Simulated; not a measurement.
# Al3SiNa2, r2SCAN: a self-consistent calculation at fixed positions

Program: an electronic-structure code (development build), plane waves with its own PAW datasets. The cell is a crystal's, with a point defect. It was generated, and needn't be a real material.

## Input

Lengths are in Å, energies in eV and positions fractional. Keys for the starting density, mixing and convergence are left out.

```yaml
crystal:
  lattice:
    - [4.207182, -0.000209, 0.000783]
    - [-0.000209, 4.200015, -0.003298]
    - [0.001397, -0.005885, 7.505321]
  atoms:
    - { symbol: Al, position: [0.697554, 0.261906, 0.965489] }
    - { symbol: Al, position: [0.231611, 0.801375, 0.008916] }
    - { symbol: Si, position: [0.257785, 0.223547, 0.223155] }
    - { symbol: Al, position: [0.740483, 0.757491, 0.76633] }
    - { symbol: Na, position: [0.303298, 0.300478, 0.622] }
    - { symbol: Na, position: [0.73537, 0.714518, 0.379084] }
kpoints:
  mp_grid: { grid: [4, 4, 3], shift: [0.5, 0.0, 0.5] }
magnetization:
  spin_polarized: false
scf:
  occupations: { method: fermi_dirac, width: 0.0556 }
  lower_state_search: "off"
hamiltonian:
  pseudopotentials: { kind: paw }
  xc: r2scan
basis:
  ecutwfc: 500
```

## Result

- Free energy: -5236.8388 eV per cell, -872.8065 eV per atom (its zero depends on the PAW datasets)
- Energy extrapolated to zero smearing: -5236.8294 eV per cell
- Valence electrons: 31
- k-points at the start of the run: 24
- Spin: not polarised

Electrons near each atom are the smooth valence density's integral over a sphere (radii in Å: Al 1.40, Si 1.40, Na 1.40). The spheres may overlap, only waves up to 11 Å⁻¹ are summed, and the values aren't ionic charges.

| Atom | Electrons |
|---|---|
| Al 1 | 2.02 |
| Al 2 | 2.05 |
| Si 3 | 3.16 |
| Al 4 | 2.10 |
| Na 5 | 8.30 |
| Na 6 | 8.28 |

Long-wave Fourier components of the smooth valence density, as its integral over the cell times exp(-iG·r), in electrons:

| h k l | d, Å | Re | Im |
|---|---|---|---|
| 0 0 1 | 7.505 | -6.74 | -0.50 |
| 1 0 0 | 4.207 | -3.63 | -0.45 |
| 0 1 0 | 4.200 | -3.22 | -0.61 |
| 0 0 2 | 3.753 | -0.18 | -0.07 |
| 1 0 1 | 3.671 | 8.50 | -1.82 |
| 1 0 -1 | 3.669 | -4.63 | 0.68 |
| 0 1 -1 | 3.668 | -3.98 | 0.36 |
| 0 1 1 | 3.663 | 10.1 | -1.12 |
| 1 -1 0 | 2.973 | 13.9 | -1.59 |
| 1 1 0 | 2.972 | -12.2 | 1.83 |
| 1 0 2 | 2.801 | -13.1 | 2.02 |
| 0 1 -2 | 2.801 | 12.4 | 0.09 |
| 1 0 -2 | 2.800 | 12.9 | -1.00 |
| 0 1 2 | 2.796 | -12.8 | 1.07 |

This state isn't known to be the ground state.
